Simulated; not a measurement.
# PrAg2Si2, LDA: a self-consistent calculation at fixed positions

Program: an electronic-structure code (development build), plane waves with its own PAW datasets. The cell is a slab in vacuum. It was generated, and needn't be a real material.

## Input

Lengths are in Å, energies in eV and positions fractional. Keys for the starting density, mixing and convergence are left out.

```yaml
crystal:
  lattice:
    - [6.074442, 0.0, 0.0]
    - [1.442765, -3.931489, 0.0]
    - [0.0, 0.0, 11.694069]
  atoms:
    - { symbol: Pr, position: [0.121798, 0.977942, 0.174572] }
    - { symbol: Ag, position: [0.544501, 0.22139, 0.085762] }
    - { symbol: Ag, position: [0.748823, 0.667465, 0.23147] }
    - { symbol: Si, position: [0.461723, 0.232309, 0.297007] }
    - { symbol: Si, position: [0.799469, 0.664453, 0.044867] }
kpoints:
  mp_grid: { grid: [3, 5, 1], shift: [0.0, 0.0, 0.0] }
magnetization:
  spin_polarized: false
scf:
  occupations: { method: fermi_dirac }
  lower_state_search: "off"
hamiltonian:
  pseudopotentials: { kind: paw }
  xc: lda
basis:
  ecutwfc: 420
```

## Result

- Free energy: -22881.4993 eV per cell, -4576.2999 eV per atom (its zero depends on the PAW datasets)
- Energy extrapolated to zero smearing: -22881.2251 eV per cell
- Valence electrons: 59
- k-points at the start of the run: 8
- Spin: not polarised

Electrons near each atom are the smooth valence density's integral over a sphere (radii in Å: Pr 1.40, Ag 1.40, Si 1.40). The spheres may overlap, only waves up to 11 Å⁻¹ are summed, and the values aren't ionic charges.

| Atom | Electrons |
|---|---|
| Pr 1 | 10.37 |
| Ag 2 | 18.20 |
| Ag 3 | 18.33 |
| Si 4 | 3.03 |
| Si 5 | 3.41 |

Long-wave Fourier components of the smooth valence density, as its integral over the cell times exp(-iG·r), in electrons:

| h k l | d, Å | Re | Im |
|---|---|---|---|
| 0 0 1 | 11.694 | 25.9 | -43.0 |
| 0 0 2 | 5.847 | -14.3 | -26.9 |
| 1 0 0 | 5.703 | -11.0 | 16.6 |
| 1 0 1 | 5.126 | 3.97 | 9.74 |
| 1 0 -1 | 5.126 | -21.8 | 1.00 |
| 1 0 2 | 4.082 | -3.93 | -0.72 |
| 1 0 -2 | 4.082 | -11.9 | -14.0 |
| 0 1 0 | 3.932 | 2.00 | -0.94 |
| 1 1 0 | 3.931 | -7.77 | 4.24 |
| 0 0 3 | 3.898 | -10.8 | 0.05 |
| 0 1 1 | 3.727 | 8.51 | -8.82 |
| 0 1 -1 | 3.727 | -1.06 | -7.91 |
| 1 1 1 | 3.726 | -1.14 | 16.4 |
| 1 1 -1 | 3.726 | 3.07 | 1.15 |

This state isn't known to be the ground state.
